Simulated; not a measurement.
# YRbS2, PBE: a self-consistent calculation at fixed positions

Program: an electronic-structure code (development build), plane waves with its own PAW datasets. The cell is strained, with displaced atoms. It was generated, and needn't be a real material.

## Input

Lengths are in Å, energies in eV and positions fractional. Keys for the starting density, mixing and convergence are left out.

```yaml
crystal:
  lattice:
    - [3.891383, 0.013814, -0.092069]
    - [-1.933728, 3.470037, -0.021919]
    - [-2.114918, 1.004454, 7.728044]
  atoms:
    - { symbol: "Y", position: [0.479362, 0.480157, 0.496523] }
    - { symbol: Rb, position: [0.017824, 0.996443, 0.010881] }
    - { symbol: S, position: [0.235713, 0.777072, 0.691773] }
    - { symbol: S, position: [0.745507, 0.23235, 0.301927] }
kpoints:
  mp_grid: { grid: [5, 5, 3], shift: [0.5, 0.0, 0.0] }
magnetization:
  spin_polarized: false
scf:
  occupations: { method: fermi_dirac, width: 0.0102 }
  lower_state_search: "off"
hamiltonian:
  pseudopotentials: { kind: paw }
  xc: pbe
basis:
  ecutwfc: 420
```

## Result

- Free energy: -8927.4911 eV per cell, -2231.8728 eV per atom (its zero depends on the PAW datasets)
- Energy extrapolated to zero smearing: -8927.4911 eV per cell
- Valence electrons: 32
- k-points at the start of the run: 38
- Spin: not polarised

Electrons near each atom are the smooth valence density's integral over a sphere (radii in Å: Y 1.40, Rb 1.40, S 1.32). The spheres may overlap, only waves up to 11 Å⁻¹ are summed, and the values aren't ionic charges.

| Atom | Electrons |
|---|---|
| Y 1 | 8.87 |
| Rb 2 | 7.50 |
| S 3 | 5.41 |
| S 4 | 5.44 |

Long-wave Fourier components of the smooth valence density, as the integral over the cell of the density times exp(-iG·r), in electrons:

| h k l | d, Å | Re | Im |
|---|---|---|---|
| 0 0 1 | 7.694 | -5.47 | -0.80 |
| 0 0 2 | 3.847 | 6.09 | -0.68 |
| 0 1 0 | 3.456 | -0.11 | -0.68 |
| 1 -1 -1 | 3.360 | 0.05 | -0.14 |
| 1 0 0 | 3.337 | -0.85 | -1.26 |
| 1 0 -1 | 3.316 | 4.45 | 0.19 |
| 0 1 1 | 3.293 | 4.24 | 0.70 |
| 1 -1 0 | 3.230 | 4.22 | -1.12 |
| 0 1 -1 | 3.029 | 14.4 | 0.68 |
| 1 -1 -2 | 2.947 | 13.8 | 0.03 |
| 1 0 1 | 2.857 | 13.3 | 0.41 |
| 1 0 -2 | 2.819 | 1.92 | -0.29 |
| 0 1 2 | 2.726 | 1.37 | -1.17 |
| 1 -1 1 | 2.703 | 1.06 | -0.59 |

This state isn't known to be the ground state.
